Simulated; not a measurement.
# Ba2Cd2Sb2F2, Hartree-Fock: a self-consistent calculation at fixed positions

Program: an electronic-structure code (development build), plane waves with its own PAW datasets. The cell matches entry 7026685 of the Crystallography Open Database, at 1.033 times its volume per atom.

## Input

Lengths are in Å, energies in eV and positions fractional. Keys for the starting density, mixing and convergence are left out.

```yaml
crystal:
  lattice:
    - [4.628466, 0.0, 0.0]
    - [0.0, 4.628466, 0.0]
    - [0.0, 0.0, 9.844789]
  atoms:
    - { symbol: Ba, position: [0.25, 0.25, 0.35865] }
    - { symbol: Ba, position: [0.75, 0.75, 0.64135] }
    - { symbol: Cd, position: [0.25, 0.75, 0.0] }
    - { symbol: Cd, position: [0.75, 0.25, 0.0] }
    - { symbol: Sb, position: [0.25, 0.25, 0.81486] }
    - { symbol: Sb, position: [0.75, 0.75, 0.18514] }
    - { symbol: F, position: [0.25, 0.75, 0.5] }
    - { symbol: F, position: [0.75, 0.25, 0.5] }
kpoints:
  mp_grid: { grid: [3, 3, 1], shift: [0, 0, 0] }
magnetization:
  spin_polarized: false
scf:
  occupations: { method: fermi_dirac }
hamiltonian:
  pseudopotentials: { kind: paw }
  xc: hf
basis:
  ecutwfc: 420
```

## Result

The hybrid ran on the mesh above. Its free energy and density were then corrected to a 4×4×2 mesh, by adding the change that a PBE run showed between the two meshes.

- Free energy: -42616.0085 eV per cell, -5327.0011 eV per atom (its zero depends on the PAW datasets)
- Valence electrons: 104
- k-points at the start of the run: 3
- Spin: not polarised

Electrons near each atom are the smooth valence density's integral over a sphere (radii in Å: Ba 1.40, Cd 1.40, Sb 1.40, F 0.96). The spheres may overlap, only waves up to 11 Å⁻¹ are summed, and the values aren't ionic charges.

| Atom | Electrons |
|---|---|
| Ba 1 | 7.27 |
| Ba 2 | 7.27 |
| Cd 3 | 18.65 |
| Cd 4 | 18.65 |
| Sb 5 | 13.24 |
| Sb 6 | 13.24 |
| F 7 | 6.83 |
| F 8 | 6.83 |

Long-wave Fourier components of the smooth valence density, as its integral over the cell times exp(-iG·r), in electrons:

| h k l | d, Å | Re | Im |
|---|---|---|---|
| 0 0 1 | 9.845 | 24.6 | 0.00 |
| 0 0 2 | 4.922 | 27.6 | 0.00 |
| 0 1 1 | 4.189 | 12.4 | 0.00 |
| 0 1 -1 | 4.189 | -12.4 | 0.00 |
| 1 0 1 | 4.189 | 12.4 | 0.00 |
| 1 0 -1 | 4.189 | -12.4 | 0.00 |
| 0 1 2 | 3.372 | 22.3 | 0.00 |
| 0 1 -2 | 3.372 | -22.3 | 0.00 |
| 1 0 2 | 3.372 | 22.3 | 0.00 |
| 1 0 -2 | 3.372 | -22.3 | 0.00 |
| 0 0 3 | 3.282 | 5.73 | 0.00 |
| 1 1 0 | 3.273 | 13.2 | 0.00 |
| 1 -1 0 | 3.273 | -13.2 | 0.00 |
| 1 1 1 | 3.106 | 13.4 | 0.00 |

This state isn't known to be the ground state.
